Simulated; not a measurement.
# F5Rb2LuCr, r2SCAN: a self-consistent calculation at fixed positions

Program: an electronic-structure code (development build), plane waves with its own PAW datasets. The cell is a crystal's, with a point defect. It was generated, and needn't be a real material.

## Input

Lengths are in Å, energies in eV and positions fractional. Keys for the starting density, mixing and convergence are left out.

```yaml
crystal:
  lattice:
    - [-0.041836, 4.323259, 4.326064]
    - [4.19927, 0.052873, 4.231354]
    - [4.208566, 4.237845, 0.043578]
  atoms:
    - { symbol: F, position: [0.21945, 0.791868, 0.222079], spin: 0.0 }
    - { symbol: F, position: [0.234141, 0.769328, 0.784433], spin: 0.0 }
    - { symbol: F, position: [0.77509, 0.206409, 0.781333], spin: 0.0 }
    - { symbol: F, position: [0.23609, 0.194521, 0.759293], spin: 0.0 }
    - { symbol: F, position: [0.787252, 0.770052, 0.221365], spin: 0.0 }
    - { symbol: Rb, position: [0.264309, 0.245379, 0.232146], spin: 0.0 }
    - { symbol: Rb, position: [0.760776, 0.748922, 0.754671], spin: 0.0 }
    - { symbol: Lu, position: [0.512053, 0.490534, 0.500158], spin: 0.0 }
    - { symbol: Cr, position: [0.99617, 0.996023, 0.0035], spin: 3.0 }
kpoints:
  mp_grid: { grid: [4, 4, 4], shift: [0.5, 0.0, 0.0] }
magnetization:
  spin_polarized: true
  magnetic_field: 3.43
scf:
  occupations: { method: cold, width: 0.1421 }
hamiltonian:
  pseudopotentials: { kind: paw }
  xc: r2scan
total_charge: 1
basis:
  ecutwfc: 500
```

## Result

- Free energy: -28750.1314 eV per cell, -3194.4590 eV per atom (its zero depends on the PAW datasets)
- Energy extrapolated to zero smearing: -28750.1314 eV per cell
- Valence electrons: 91
- k-points at the start of the run: 32
- Spin: collinear
- Total spin moment of the cell: about 3.0 μB

Electrons near each atom are the smooth valence density's integral over a sphere (radii in Å: F 0.96, Rb 1.40, Lu 1.40, Cr 1.40). The spheres may overlap, only waves up to 11 Å⁻¹ are summed, and the values aren't ionic charges. The spin moments are the program's own, from other spheres that don't overlap.

| Atom | Electrons | Spin moment, μB |
|---|---|---|
| F 1 | 6.76 | 0.01 |
| F 2 | 6.77 | 0.02 |
| F 3 | 6.77 | 0.01 |
| F 4 | 6.76 | 0.01 |
| F 5 | 6.77 | 0.01 |
| Rb 6 | 7.47 | -0.01 |
| Rb 7 | 7.47 | -0.01 |
| Lu 8 | 22.54 | -0.07 |
| Cr 9 | 14.35 | 2.67 |

Long-wave Fourier components of the smooth valence density, as its integral over the cell times exp(-iG·r), in electrons:

| h k l | d, Å | Re | Im |
|---|---|---|---|
| 1 0 0 | 4.987 | -4.40 | -4.51 |
| 1 1 1 | 4.922 | -3.89 | 7.11 |
| 0 0 1 | 4.856 | -3.00 | 5.96 |
| 0 1 0 | 4.841 | -1.83 | 5.60 |
| 1 1 0 | 4.255 | 26.7 | 0.62 |
| 1 0 1 | 4.252 | 26.5 | -2.04 |
| 0 1 1 | 4.224 | 37.7 | 4.65 |
| 2 1 1 | 3.058 | 20.0 | -3.32 |
| 1 0 -1 | 3.016 | 29.8 | -1.80 |
| 1 -1 0 | 3.008 | 29.9 | -6.46 |
| 1 1 2 | 2.986 | 29.5 | 4.01 |
| 1 2 1 | 2.980 | 30.7 | 1.28 |
| 0 1 -1 | 2.960 | 19.9 | 1.10 |
| 2 1 0 | 2.597 | -11.3 | -2.66 |

This state isn't known to be the ground state.
